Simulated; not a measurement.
# Ge2Lu, r2SCAN: a self-consistent calculation at fixed positions

Program: an electronic-structure code (development build), plane waves with its own PAW datasets. The cell is a known structure type with other elements put in, at an estimated volume, with no exact symmetry. It was generated, and needn't be a real material.

## Input

Lengths are in Å, energies in eV and positions fractional. Keys for the starting density, mixing and convergence are left out.

```yaml
crystal:
  lattice:
    - [4.04586997, 0.0650737, -0.09008006]
    - [-1.96657971, 3.43453944, 0.07795546]
    - [-0.09730495, 0.04105661, 4.21013086]
  atoms:
    - { symbol: Ge, position: [0.332647, 0.660249, 0.489791] }
    - { symbol: Ge, position: [0.664357, 0.316137, 0.508785] }
    - { symbol: Lu, position: [0.005899, 0.988386, 0.007897] }
kpoints:
  mp_grid: { grid: [5, 5, 4], shift: [0.5, 0.0, 0.0] }
magnetization:
  spin_polarized: false
scf:
  occupations: { method: fermi_dirac }
  lower_state_search: "off"
hamiltonian:
  pseudopotentials: { kind: paw }
  xc: r2scan
basis:
  ecutwfc: 500
```

## Result

- Free energy: -23349.9983 eV per cell, -7783.3328 eV per atom (its zero depends on the PAW datasets)
- Energy extrapolated to zero smearing: -23349.9710 eV per cell
- Valence electrons: 53
- k-points at the start of the run: 51
- Spin: not polarised

Electrons near each atom are the smooth valence density's integral over a sphere (radii in Å: Ge 1.40, Lu 1.40). The spheres may overlap, only waves up to 11 Å⁻¹ are summed, and the values aren't ionic charges.

| Atom | Electrons |
|---|---|
| Ge 1 | 13.40 |
| Ge 2 | 13.40 |
| Lu 3 | 22.85 |

Long-wave Fourier components of the smooth valence density, as the integral over the cell of the density times exp(-iG·r), in electrons:

| h k l | d, Å | Re | Im |
|---|---|---|---|
| 0 0 1 | 4.206 | -2.61 | -1.10 |
| 1 0 0 | 3.542 | 8.01 | -0.80 |
| 0 1 0 | 3.465 | 8.62 | 0.62 |
| 1 -1 0 | 3.442 | 7.36 | -1.32 |
| 1 0 -1 | 2.750 | 26.5 | 0.26 |
| 1 -1 -1 | 2.730 | 24.8 | -1.57 |
| 0 1 1 | 2.702 | 25.5 | 1.12 |
| 1 0 1 | 2.671 | 24.0 | -1.27 |
| 0 1 -1 | 2.648 | 23.1 | 2.46 |
| 1 -1 1 | 2.602 | 25.6 | -3.10 |
| 0 0 2 | 2.103 | 28.1 | -1.17 |
| 1 1 0 | 2.035 | 27.6 | 1.70 |
| 2 -1 0 | 2.021 | 27.3 | -2.68 |
| 1 -2 0 | 1.978 | 26.5 | -4.26 |

This state isn't known to be the ground state.
